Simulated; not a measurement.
# F2, PBE: a self-consistent calculation at fixed positions

Program: an electronic-structure code (development build), plane waves with its own PAW datasets. The system is an isolated atom, molecule or cluster in a periodic box.

## Input

Lengths are in Å, energies in eV and positions fractional. Keys for the starting density, mixing and convergence are left out.

```yaml
crystal:
  lattice:
    - [10.057352, 0.0, 0.0]
    - [0.0, 9.551745, 0.0]
    - [0.0, 0.0, 11.393611]
  atoms:
    - { symbol: F, position: [0.718777, 0.291746, 0.130156] }
    - { symbol: F, position: [0.570551, 0.318439, 0.123192] }
kpoints:
  mp_grid: { grid: [1, 1, 1], shift: [0.0, 0.0, 0.0] }
magnetization:
  spin_polarized: false
scf:
  occupations: { method: fermi_dirac }
  lower_state_search: "off"
hamiltonian:
  pseudopotentials: { kind: paw }
  xc: pbe
basis:
  ecutwfc: 420
```

## Result

- Free energy: -1611.0421 eV per cell, -805.5210 eV per atom (its zero depends on the PAW datasets)
- Energy extrapolated to zero smearing: -1611.0420 eV per cell
- Valence electrons: 14
- k-points at the start of the run: 1
- Spin: not polarised

Electrons near each atom are the smooth valence density's integral over a sphere (radii in Å: F 0.96). The spheres may overlap, only waves up to 11 Å⁻¹ are summed, and the values aren't ionic charges.

| Atom | Electrons |
|---|---|
| F 1 | 6.46 |
| F 2 | 6.46 |

Long-wave Fourier components of the smooth valence density, as its integral over the cell times exp(-iG·r), in electrons:

| h k l | d, Å | Re | Im |
|---|---|---|---|
| 0 0 1 | 11.394 | 9.58 | -9.78 |
| 1 0 0 | 10.057 | -7.50 | 9.62 |
| 0 1 0 | 9.552 | -4.59 | -12.7 |
| 1 0 1 | 7.540 | 1.58 | 11.7 |
| 1 0 -1 | 7.540 | -12.0 | 1.36 |
| 0 1 1 | 7.320 | -12.0 | -5.51 |
| 0 1 -1 | 7.320 | 5.74 | -11.9 |
| 1 1 0 | 6.926 | 11.7 | 3.81 |
| 1 -1 0 | 6.926 | -6.03 | -9.56 |
| 1 1 1 | 5.918 | 10.6 | -5.50 |
| 1 1 -1 | 5.918 | 5.37 | 10.9 |
| 1 -1 1 | 5.918 | -10.7 | -2.30 |
| 1 -1 -1 | 5.918 | 2.59 | -10.9 |
| 0 0 2 | 5.697 | -0.27 | -12.8 |

This state isn't known to be the ground state.
